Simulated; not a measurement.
# Co4O8Cs4, PBE: a self-consistent calculation at fixed positions

Program: an electronic-structure code (development build), plane waves with its own PAW datasets. The cell is a known structure type with other elements put in, at an estimated volume. It was generated, and needn't be a real material.

## Input

Lengths are in Å, energies in eV and positions fractional. Keys for the starting density, mixing and convergence are left out.

```yaml
crystal:
  lattice:
    - [5.23973006, 0.0, -5.4505238]
    - [2.61986503, -6.11803798, 0.0]
    - [5.23973006, 0.0, 5.4505238]
  atoms:
    - { symbol: Co, position: [0.375, 0.0, 0.625] }
    - { symbol: Co, position: [0.875, 0.0, 0.125] }
    - { symbol: Co, position: [0.125, 0.0, 0.875] }
    - { symbol: Co, position: [0.625, 0.0, 0.375] }
    - { symbol: O, position: [0.0515, 0.794, 0.0515] }
    - { symbol: O, position: [0.5515, 0.794, 0.5515] }
    - { symbol: O, position: [0.1985, 0.206, 0.6985] }
    - { symbol: O, position: [0.6985, 0.206, 0.1985] }
    - { symbol: O, position: [0.4485, 0.206, 0.4485] }
    - { symbol: O, position: [0.9485, 0.206, 0.9485] }
    - { symbol: O, position: [0.3015, 0.794, 0.8015] }
    - { symbol: O, position: [0.8015, 0.794, 0.3015] }
    - { symbol: Cs, position: [0.0345, 0.362, 0.2845] }
    - { symbol: Cs, position: [0.5345, 0.362, 0.7845] }
    - { symbol: Cs, position: [0.4655, 0.638, 0.2155] }
    - { symbol: Cs, position: [0.9655, 0.638, 0.7155] }
kpoints:
  mp_grid: { grid: [3, 3, 3], shift: [0.0, 0.5, 0.0] }
magnetization:
  spin_polarized: false
scf:
  occupations: { method: fermi_dirac }
hamiltonian:
  pseudopotentials: { kind: paw }
  xc: pbe
basis:
  ecutwfc: 420
```

## Result

- Free energy: -47725.5809 eV per cell, -2982.8488 eV per atom (its zero depends on the PAW datasets)
- Energy extrapolated to zero smearing: -47725.2546 eV per cell
- Valence electrons: 152
- k-points at the start of the run: 10
- Spin: not polarised

Electrons near each atom are the smooth valence density's integral over a sphere (radii in Å: Co 1.39, O 0.95, Cs 1.40). The spheres may overlap, only waves up to 11 Å⁻¹ are summed, and the values aren't ionic charges.

| Atom | Electrons |
|---|---|
| Co 1 | 17.64 |
| Co 2 | 17.64 |
| Co 3 | 17.64 |
| Co 4 | 17.64 |
| O 5 | 5.60 |
| O 6 | 5.60 |
| O 7 | 5.60 |
| O 8 | 5.60 |
| O 9 | 5.60 |
| O 10 | 5.60 |
| O 11 | 5.60 |
| O 12 | 5.60 |
| Cs 13 | 6.71 |
| Cs 14 | 6.71 |
| Cs 15 | 6.71 |
| Cs 16 | 6.71 |

Long-wave Fourier components of the smooth valence density, as the integral over the cell of the density times exp(-iG·r), in electrons:

| h k l | d, Å | Re | Im |
|---|---|---|---|
| 0 1 0 | 6.118 | 57.3 | 0.00 |
| 1 0 1 | 4.817 | 84.5 | 0.00 |
| 1 1 1 | 4.817 | 84.5 | 0.00 |
| 1 1 -1 | 4.070 | 14.8 | 0.00 |
| 1 -1 -1 | 4.070 | -14.8 | 0.00 |
| 0 0 2 | 3.609 | -15.0 | 0.00 |
| 0 1 2 | 3.609 | 15.0 | 0.00 |
| 2 0 0 | 3.609 | 15.0 | 0.00 |
| 2 1 0 | 3.609 | -15.0 | 0.00 |
| 1 2 1 | 3.219 | 50.8 | 0.00 |
| 1 -1 1 | 3.219 | 50.8 | 0.00 |
| 0 2 0 | 3.059 | 17.3 | 0.00 |
| 0 1 -2 | 2.771 | 2.69 | 0.00 |
| 0 2 2 | 2.771 | -2.69 | 0.00 |

This state isn't known to be the ground state. Spin polarisation was switched off, and a magnetic state may lie much lower.
